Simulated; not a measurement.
# LiCoC2, HSE06: a self-consistent calculation at fixed positions

Program: an electronic-structure code (development build), plane waves with its own PAW datasets. The cell is a known structure type with other elements put in, at an estimated volume. It was generated, and needn't be a real material.

## Input

Lengths are in Å, energies in eV and positions fractional. Keys for the starting density, mixing and convergence are left out.

```yaml
crystal:
  lattice:
    - [1.414284, 2.449608, 0.0]
    - [-1.414284, 2.449608, 0.0]
    - [0.0, -1.633072, 4.705548]
  atoms:
    - { symbol: Li, position: [0.5, 0.5, 0.5] }
    - { symbol: Co, position: [0.0, 0.0, 0.0] }
    - { symbol: C, position: [0.2592, 0.2592, 0.7776] }
    - { symbol: C, position: [0.7408, 0.7408, 0.2224] }
kpoints:
  mp_grid: { grid: [5, 5, 2], shift: [0, 0, 0] }
magnetization:
  spin_polarized: false
scf:
  occupations: { method: fermi_dirac }
hamiltonian:
  pseudopotentials: { kind: paw }
  xc: hse06
basis:
  ecutwfc: 420
```

## Result

The hybrid ran on the mesh above. Its free energy and density were then corrected to a 7×7×4 mesh, by adding the change that a PBE run showed between the two meshes.

- Free energy: -5824.7840 eV per cell, -1456.1960 eV per atom (its zero depends on the PAW datasets)
- Valence electrons: 28
- k-points at the start of the run: 18
- Spin: not polarised

Electrons near each atom are the smooth valence density's integral over a sphere (radii in Å: Li 1.40, Co 1.39, C 1.06). The spheres may overlap, only waves up to 11 Å⁻¹ are summed, and the values aren't ionic charges.

| Atom | Electrons |
|---|---|
| Li 1 | 3.76 |
| Co 2 | 18.08 |
| C 3 | 3.67 |
| C 4 | 3.67 |

Long-wave Fourier components of the smooth valence density, as its integral over the cell times exp(-iG·r), in electrons:

| h k l | d, Å | Re | Im |
|---|---|---|---|
| 0 0 1 | 4.705 | 13.5 | 0.00 |
| 0 1 0 | 2.413 | 9.25 | 0.00 |
| 1 0 0 | 2.413 | 9.25 | 0.00 |
| 1 1 -1 | 2.413 | 9.25 | 0.00 |
| 0 0 2 | 2.353 | 9.46 | 0.00 |
| 0 1 -1 | 2.314 | 9.26 | 0.00 |
| 1 0 -1 | 2.314 | 9.26 | 0.00 |
| 1 1 0 | 2.314 | 9.26 | 0.00 |
| 0 1 1 | 2.012 | 13.3 | 0.00 |
| 1 0 1 | 2.012 | 13.3 | 0.00 |
| 1 1 -2 | 2.012 | 13.3 | 0.00 |
| 0 1 -2 | 1.850 | 6.98 | 0.00 |
| 1 0 -2 | 1.850 | 6.98 | 0.00 |
| 1 1 1 | 1.850 | 6.97 | 0.00 |

This state isn't known to be the ground state.
